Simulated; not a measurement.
# Tl3Se3Ge, a composed functional: a self-consistent calculation at fixed positions

Program: an electronic-structure code (development build), plane waves with its own PAW datasets. The cell is a known structure type with other elements put in, at an estimated volume. It was generated, and needn't be a real material.

## Input

Lengths are in Å, energies in eV and positions fractional. Keys for the starting density, mixing and convergence are left out.

```yaml
crystal:
  lattice:
    - [4.92157, 2.841466, 2.358235]
    - [-4.92157, 2.841466, 2.358235]
    - [0.0, -5.682943, 2.358235]
  atoms:
    - { symbol: Tl, position: [0.2052, 0.2052, 0.5896] }
    - { symbol: Tl, position: [0.5896, 0.2052, 0.2052] }
    - { symbol: Tl, position: [0.2052, 0.5896, 0.2052] }
    - { symbol: Se, position: [0.6532, 0.6532, 0.0376] }
    - { symbol: Se, position: [0.0376, 0.6532, 0.6532] }
    - { symbol: Se, position: [0.6532, 0.0376, 0.6532] }
    - { symbol: Ge, position: [0.745, 0.745, 0.745] }
kpoints:
  mp_grid: { grid: [4, 4, 4], shift: [0.5, 0.5, 0.5] }
magnetization:
  spin_polarized: false
scf:
  occupations: { method: cold, width: 0.0711 }
  lower_state_search: "off"
hamiltonian:
  pseudopotentials: { kind: paw }
  xc: { exchange: r2scan, correlation: pbe }
basis:
  ecutwfc: 500
```

## Result

- Free energy: -55106.8133 eV per cell, -7872.4019 eV per atom (its zero depends on the PAW datasets)
- Energy extrapolated to zero smearing: -55106.8090 eV per cell
- Valence electrons: 101
- k-points at the start of the run: 10
- Spin: not polarised

Electrons near each atom are the smooth valence density's integral over a sphere (radii in Å: Tl 1.40, Se 1.40, Ge 1.40). The spheres may overlap, only waves up to 11 Å⁻¹ are summed, and the values aren't ionic charges.

| Atom | Electrons |
|---|---|
| Tl 1 | 11.16 |
| Tl 2 | 11.16 |
| Tl 3 | 11.16 |
| Se 4 | 15.15 |
| Se 5 | 15.15 |
| Se 6 | 15.15 |
| Ge 7 | 13.40 |

Long-wave Fourier components of the smooth valence density, as its integral over the cell times exp(-iG·r), in electrons:

| h k l | d, Å | Re | Im |
|---|---|---|---|
| 0 1 0 | 5.444 | -5.78 | 17.5 |
| 0 0 1 | 5.444 | -5.78 | 17.5 |
| 1 0 0 | 5.444 | -5.78 | 17.5 |
| 1 -1 0 | 4.922 | 0.03 | 0.00 |
| 0 1 -1 | 4.922 | 0.03 | 0.00 |
| 1 0 -1 | 4.922 | 0.03 | 0.00 |
| 1 -1 1 | 3.651 | 11.4 | 8.97 |
| 1 -1 -1 | 3.651 | 11.4 | -8.97 |
| 1 1 -1 | 3.651 | 11.4 | 8.97 |
| 0 1 1 | 3.267 | -24.6 | 20.5 |
| 1 0 1 | 3.267 | -24.6 | 20.5 |
| 1 1 0 | 3.267 | -24.6 | 20.5 |
| 0 1 -2 | 2.932 | -5.75 | -3.15 |
| 0 2 -1 | 2.932 | -5.75 | 3.15 |

This state isn't known to be the ground state.
